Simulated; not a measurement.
# Cl2B2N2H10, r2SCAN: a self-consistent calculation at fixed positions

Program: an electronic-structure code (development build), plane waves with its own PAW datasets. The cell is strained, with displaced atoms. It was generated, and needn't be a real material.

## Input

Lengths are in Å, energies in eV and positions fractional. Keys for the starting density, mixing and convergence are left out.

```yaml
crystal:
  lattice:
    - [3.444837, 2.819888, -0.038316]
    - [3.465061, -2.842775, -0.007924]
    - [0.057199, 0.042544, -8.129949]
  atoms:
    - { symbol: Cl, position: [0.655862, 0.350794, 0.15195] }
    - { symbol: Cl, position: [0.353209, 0.65287, 0.650281] }
    - { symbol: B, position: [0.859743, 0.133352, 0.971512] }
    - { symbol: B, position: [0.149257, 0.857618, 0.476011] }
    - { symbol: "N", position: [0.102685, 0.904997, 0.043515] }
    - { symbol: "N", position: [0.89703, 0.107937, 0.55108] }
    - { symbol: H, position: [0.973555, 0.306906, 0.906993] }
    - { symbol: H, position: [0.029944, 0.683875, 0.402173] }
    - { symbol: H, position: [0.687637, 0.026554, 0.898378] }
    - { symbol: H, position: [0.310945, 0.974328, 0.405986] }
    - { symbol: H, position: [0.207061, 0.778193, 0.951529] }
    - { symbol: H, position: [0.784056, 0.215497, 0.453866] }
    - { symbol: H, position: [0.017685, 0.741599, 0.115179] }
    - { symbol: H, position: [0.992065, 0.255009, 0.617519] }
    - { symbol: H, position: [0.252088, 0.99546, 0.116433] }
    - { symbol: H, position: [0.742448, 0.011798, 0.612444] }
kpoints:
  mp_grid: { grid: [4, 4, 3], shift: [0.0, 0.5, 0.5] }
magnetization:
  spin_polarized: false
scf:
  occupations: { method: fermi_dirac }
  lower_state_search: "off"
hamiltonian:
  pseudopotentials: { kind: paw }
  xc: r2scan
basis:
  ecutwfc: 500
```

## Result

- Free energy: -3416.8787 eV per cell, -213.5549 eV per atom (its zero depends on the PAW datasets)
- Energy extrapolated to zero smearing: -3416.8787 eV per cell
- Valence electrons: 40
- k-points at the start of the run: 24
- Spin: not polarised

Electrons near each atom are the smooth valence density's integral over a sphere (radii in Å: Cl 1.28, B 1.15, N 1.02, H 0.66). The spheres may overlap, only waves up to 11 Å⁻¹ are summed, and the values aren't ionic charges.

| Atom | Electrons |
|---|---|
| Cl 1 | 6.34 |
| Cl 2 | 6.37 |
| B 3 | 4.07 |
| B 4 | 3.91 |
| N 5 | 5.69 |
| N 6 | 5.68 |
| H 7 | 0.87 |
| H 8 | 0.81 |
| H 9 | 0.84 |
| H 10 | 0.88 |
| H 11 | 1.00 |
| H 12 | 0.96 |
| H 13 | 0.88 |
| H 14 | 0.95 |
| H 15 | 0.90 |
| H 16 | 0.97 |

Long-wave Fourier components of the smooth valence density, as its integral over the cell times exp(-iG·r), in electrons:

| h k l | d, Å | Re | Im |
|---|---|---|---|
| 0 0 1 | 8.129 | -0.02 | 0.26 |
| 0 1 0 | 4.395 | 6.09 | -0.19 |
| 1 0 0 | 4.365 | 6.00 | 0.08 |
| 0 0 2 | 4.064 | 9.85 | -11.1 |
| 1 0 1 | 3.873 | 2.91 | 1.95 |
| 0 1 1 | 3.867 | -2.41 | -1.62 |
| 0 1 -1 | 3.865 | 2.86 | -2.18 |
| 1 0 -1 | 3.818 | -2.19 | 1.87 |
| 1 1 0 | 3.455 | 19.8 | -0.59 |
| 1 1 1 | 3.195 | -0.02 | 0.26 |
| 1 1 -1 | 3.164 | 0.08 | -0.12 |
| 1 0 2 | 3.000 | 8.28 | 1.11 |
| 0 1 2 | 2.985 | 7.88 | 1.43 |
| 0 1 -2 | 2.983 | 8.29 | -1.42 |

This state isn't known to be the ground state.
